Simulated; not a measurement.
# BCeHf3, PBE: a self-consistent calculation at fixed positions

Program: an electronic-structure code (development build), plane waves with its own PAW datasets. The cell is a known structure type with other elements put in, then strained and with its atoms displaced. It was generated, and needn't be a real material.

## Input

Lengths are in Å, energies in eV and positions fractional. Keys for the starting density, mixing and convergence are left out.

```yaml
crystal:
  lattice:
    - [4.598734, 0.145088, 0.137481]
    - [0.145088, 4.544138, 0.073835]
    - [0.137481, 0.073835, 4.512272]
  atoms:
    - { symbol: B, position: [0.482045, 0.523322, 0.498023] }
    - { symbol: Ce, position: [0.982497, 0.999145, 0.990137] }
    - { symbol: Hf, position: [0.022741, 0.501016, 0.500889] }
    - { symbol: Hf, position: [0.495563, 0.994581, 0.500253] }
    - { symbol: Hf, position: [0.496199, 0.488869, 0.996973] }
kpoints:
  mp_grid: { grid: [4, 4, 4], shift: [0.5, 0.5, 0.0] }
magnetization:
  spin_polarized: false
scf:
  occupations: { method: fermi_dirac }
  lower_state_search: "off"
hamiltonian:
  pseudopotentials: { kind: paw }
  xc: pbe
basis:
  ecutwfc: 420
```

## Result

- Free energy: -53894.5009 eV per cell, -10778.9002 eV per atom (its zero depends on the PAW datasets)
- Energy extrapolated to zero smearing: -53894.3533 eV per cell
- Valence electrons: 93
- k-points at the start of the run: 32
- Spin: not polarised

Electrons near each atom are the smooth valence density's integral over a sphere (radii in Å: B 1.15, Ce 1.40, Hf 1.40). The spheres may overlap, only waves up to 11 Å⁻¹ are summed, and the values aren't ionic charges.

| Atom | Electrons |
|---|---|
| B 1 | 3.34 |
| Ce 2 | 9.62 |
| Hf 3 | 24.24 |
| Hf 4 | 24.25 |
| Hf 5 | 24.23 |

Long-wave Fourier components of the smooth valence density, as its integral over the cell times exp(-iG·r), in electrons:

| h k l | d, Å | Re | Im |
|---|---|---|---|
| 1 0 0 | 4.586 | -16.2 | -3.62 |
| 0 1 0 | 4.536 | -15.9 | -0.26 |
| 0 0 1 | 4.505 | -16.0 | 1.01 |
| 1 1 0 | 3.330 | -11.3 | 3.92 |
| 1 0 1 | 3.312 | -11.3 | 3.60 |
| 0 1 1 | 3.245 | -11.3 | -2.34 |
| 0 1 -1 | 3.150 | -11.3 | -2.13 |
| 1 -1 0 | 3.129 | -11.3 | 2.70 |
| 1 0 -1 | 3.123 | -11.2 | 3.31 |
| 1 1 1 | 2.764 | 51.5 | 1.01 |
| 1 1 -1 | 2.599 | 48.9 | 0.15 |
| 1 -1 1 | 2.594 | 48.8 | -2.54 |
| 1 -1 -1 | 2.547 | 48.1 | -3.24 |
| 2 0 0 | 2.293 | 44.7 | -1.67 |

This state isn't known to be the ground state.
